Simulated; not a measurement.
# Sc2Cu2Sb2O2, PBE +U: a self-consistent calculation at fixed positions

Program: an electronic-structure code (development build), plane waves with its own PAW datasets. The cell is a known structure type with other elements put in, then strained and with its atoms displaced. It was generated, and needn't be a real material.

## Input

Lengths are in Å, energies in eV and positions fractional. Keys for the starting density, mixing and convergence are left out.

```yaml
crystal:
  lattice:
    - [3.89777, -0.009584, 0.028896]
    - [-0.009584, 3.996226, -0.031806]
    - [0.062714, -0.069028, 8.364175]
  atoms:
    - { symbol: Sc, position: [0.279839, 0.254785, 0.657073] }
    - { symbol: Sc, position: [0.737889, 0.713327, 0.302992] }
    - { symbol: Cu, position: [0.72383, 0.229596, 0.999196] }
    - { symbol: Cu, position: [0.259915, 0.758618, 0.995188] }
    - { symbol: Sb, position: [0.250696, 0.23507, 0.207522] }
    - { symbol: Sb, position: [0.739559, 0.757846, 0.813273] }
    - { symbol: O, position: [0.747477, 0.256413, 0.49248] }
    - { symbol: O, position: [0.228977, 0.733732, 0.489295] }
kpoints:
  mp_grid: { grid: [5, 5, 2], shift: [0.0, 0.0, 0.0] }
magnetization:
  spin_polarized: true
scf:
  occupations: { method: fermi_dirac }
hamiltonian:
  pseudopotentials: { kind: paw }
  xc: pbe
  hubbard:
    projectors: all-electron-ortho-atomic
    sites: [{ species: Cu, l: d, u: 4.23, j: 0.75 }]
basis:
  ecutwfc: 420
```

## Result

- Free energy: -31627.7016 eV per cell, -3953.4627 eV per atom (its zero depends on the PAW datasets)
- Energy extrapolated to zero smearing: -31627.6419 eV per cell
- Valence electrons: 102
- k-points at the start of the run: 26
- Spin: collinear, with every site's spin moment under 0.01 μB

Electrons near each atom are the smooth valence density's integral over a sphere (radii in Å: Sc 1.40, Cu 1.40, Sb 1.40, O 0.95). The spheres may overlap, only waves up to 11 Å⁻¹ are summed, and the values aren't ionic charges.

| Atom | Electrons |
|---|---|
| Sc 1 | 9.34 |
| Sc 2 | 9.44 |
| Cu 3 | 18.80 |
| Cu 4 | 18.81 |
| Sb 5 | 13.33 |
| Sb 6 | 13.39 |
| O 7 | 5.48 |
| O 8 | 5.47 |

Long-wave Fourier components of the smooth valence density, as its integral over the cell times exp(-iG·r), in electrons:

| h k l | d, Å | Re | Im |
|---|---|---|---|
| 0 0 1 | 8.363 | 25.0 | -1.74 |
| 0 0 2 | 4.181 | 16.7 | 2.25 |
| 0 1 0 | 3.996 | 1.76 | -0.01 |
| 1 0 0 | 3.897 | -5.81 | 0.01 |
| 0 1 -1 | 3.628 | 11.6 | 2.03 |
| 0 1 1 | 3.583 | -2.17 | 4.03 |
| 1 0 1 | 3.553 | -9.64 | 1.26 |
| 1 0 -1 | 3.513 | 2.68 | 3.75 |
| 0 1 -2 | 2.912 | 23.0 | -0.08 |
| 1 0 2 | 2.872 | -20.2 | -0.74 |
| 0 1 2 | 2.866 | -18.3 | -1.67 |
| 1 0 -2 | 2.830 | 16.9 | -1.46 |
| 1 -1 0 | 2.797 | -8.55 | -2.47 |
| 0 0 3 | 2.788 | 16.6 | 7.14 |

This state isn't known to be the ground state.
